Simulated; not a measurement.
# In2Sb4S8Br2, PBE: a self-consistent calculation at fixed positions

Program: an electronic-structure code (development build), plane waves with its own PAW datasets. The cell is strained, with displaced atoms. It was generated, and needn't be a real material.

## Input

Lengths are in Å, energies in eV and positions fractional. Keys for the starting density, mixing and convergence are left out.

```yaml
crystal:
  lattice:
    - [0.013365, 3.790301, 0.138702]
    - [9.542075, -1.860282, 0.036722]
    - [-4.276835, 1.514576, -9.754564]
  atoms:
    - { symbol: In, position: [0.342339, 0.141543, 0.451412] }
    - { symbol: In, position: [0.646436, 0.895107, 0.568182] }
    - { symbol: Sb, position: [0.088945, 0.32134, 0.210329] }
    - { symbol: Sb, position: [0.915377, 0.67879, 0.788399] }
    - { symbol: Sb, position: [0.679073, 0.298461, 0.884777] }
    - { symbol: Sb, position: [0.253048, 0.682367, 0.09663] }
    - { symbol: S, position: [0.262283, 0.083587, 0.667595] }
    - { symbol: S, position: [0.780332, 0.933749, 0.347124] }
    - { symbol: S, position: [0.339623, 0.484346, 0.869302] }
    - { symbol: S, position: [0.717213, 0.488603, 0.135845] }
    - { symbol: S, position: [0.070884, 0.202517, 0.962976] }
    - { symbol: S, position: [0.848566, 0.819251, 0.022948] }
    - { symbol: S, position: [0.403072, 0.112782, 0.225933] }
    - { symbol: S, position: [0.494567, 0.863184, 0.786783] }
    - { symbol: Br, position: [0.913305, 0.324139, 0.542374] }
    - { symbol: Br, position: [0.091735, 0.68534, 0.472987] }
kpoints:
  mp_grid: { grid: [5, 2, 2], shift: [0.5, 0.0, 0.0] }
magnetization:
  spin_polarized: false
scf:
  occupations: { method: fermi_dirac }
  lower_state_search: "off"
hamiltonian:
  pseudopotentials: { kind: paw }
  xc: pbe
basis:
  ecutwfc: 420
```

## Result

- Free energy: -49918.4349 eV per cell, -3119.9022 eV per atom (its zero depends on the PAW datasets)
- Energy extrapolated to zero smearing: -49918.4340 eV per cell
- Valence electrons: 148
- k-points at the start of the run: 12
- Spin: not polarised

Electrons near each atom are the smooth valence density's integral over a sphere (radii in Å: In 1.40, Sb 1.40, S 1.32, Br 1.40). The spheres may overlap, only waves up to 11 Å⁻¹ are summed, and the values aren't ionic charges.

| Atom | Electrons |
|---|---|
| In 1 | 11.73 |
| In 2 | 11.62 |
| Sb 3 | 12.97 |
| Sb 4 | 13.08 |
| Sb 5 | 13.26 |
| Sb 6 | 13.03 |
| S 7 | 5.46 |
| S 8 | 5.34 |
| S 9 | 5.48 |
| S 10 | 5.40 |
| S 11 | 5.61 |
| S 12 | 5.44 |
| S 13 | 5.33 |
| S 14 | 5.34 |
| Br 15 | 6.26 |
| Br 16 | 6.16 |

Long-wave Fourier components of the smooth valence density, as its integral over the cell times exp(-iG·r), in electrons:

| h k l | d, Å | Re | Im |
|---|---|---|---|
| 0 0 1 | 9.756 | 8.13 | 3.81 |
| 0 1 0 | 8.709 | 0.43 | -3.49 |
| 0 1 -1 | 8.441 | -15.5 | 0.59 |
| 0 1 1 | 5.476 | -37.0 | 2.93 |
| 0 1 -2 | 5.278 | -5.68 | 0.77 |
| 0 0 2 | 4.878 | 4.04 | -0.40 |
| 0 2 -1 | 4.771 | -12.4 | 3.26 |
| 0 2 0 | 4.354 | -29.0 | -0.12 |
| 0 2 -2 | 4.220 | -6.97 | 3.18 |
| 1 0 0 | 3.724 | 6.09 | -2.06 |
| 0 1 2 | 3.663 | 20.4 | 0.60 |
| 1 -1 1 | 3.659 | 9.73 | -1.48 |
| 1 -1 0 | 3.639 | -9.80 | -2.09 |
| 0 1 -3 | 3.563 | -14.7 | 2.03 |

This state isn't known to be the ground state.
